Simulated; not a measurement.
# PGe, a composed functional: a self-consistent calculation at fixed positions

Program: an electronic-structure code (development build), plane waves with its own PAW datasets. The cell is a known structure type with other elements put in, then strained and with its atoms displaced. It was generated, and needn't be a real material.

## Input

Lengths are in Å, energies in eV and positions fractional. Keys for the starting density, mixing and convergence are left out.

```yaml
crystal:
  lattice:
    - [1.821367, 3.125186, 0.036616]
    - [-1.757032, 3.088043, 0.078199]
    - [-0.05876, -2.011591, 3.256352]
  atoms:
    - { symbol: P, position: [0.023042, 0.021458, 0.040297] }
    - { symbol: Ge, position: [0.541793, 0.527028, 0.461765] }
kpoints:
  mp_grid: { grid: [6, 6, 6], shift: [0.0, 0.5, 0.0] }
magnetization:
  spin_polarized: false
scf:
  occupations: { method: cold, width: 0.1978 }
  lower_state_search: "off"
hamiltonian:
  pseudopotentials: { kind: paw }
  xc: { exchange: { b88: 0.13, pbe: 0.87 }, correlation: pbe }
basis:
  ecutwfc: 420
```

## Result

- Free energy: -5052.0560 eV per cell, -2526.0280 eV per atom (its zero depends on the PAW datasets)
- Energy extrapolated to zero smearing: -5052.0551 eV per cell
- Valence electrons: 19
- k-points at the start of the run: 108
- Spin: not polarised

Electrons near each atom are the smooth valence density's integral over a sphere (radii in Å: P 1.39, Ge 1.40). The spheres may overlap, only waves up to 11 Å⁻¹ are summed, and the values aren't ionic charges.

| Atom | Electrons |
|---|---|
| P 1 | 4.48 |
| Ge 2 | 12.90 |

Long-wave Fourier components of the smooth valence density, as its integral over the cell times exp(-iG·r), in electrons:

| h k l | d, Å | Re | Im |
|---|---|---|---|
| 0 0 1 | 3.292 | -7.75 | -2.96 |
| 1 0 0 | 2.981 | -7.53 | 2.23 |
| 0 1 0 | 2.965 | -7.72 | 1.38 |
| 1 1 -1 | 2.931 | -5.77 | 5.88 |
| 1 1 0 | 2.673 | 9.41 | -4.13 |
| 1 0 -1 | 2.645 | 9.07 | -4.14 |
| 0 1 -1 | 2.564 | 9.15 | -3.33 |
| 0 1 1 | 1.962 | 7.38 | 0.40 |
| 1 0 1 | 1.936 | 7.29 | -0.25 |
| 1 1 -2 | 1.899 | 4.40 | -5.47 |
| 2 1 -1 | 1.808 | 4.04 | -5.41 |
| 1 -1 0 | 1.788 | 6.59 | -0.61 |
| 1 2 -1 | 1.775 | 4.41 | -4.94 |
| 1 1 1 | 1.695 | -6.31 | 1.14 |

This state isn't known to be the ground state.
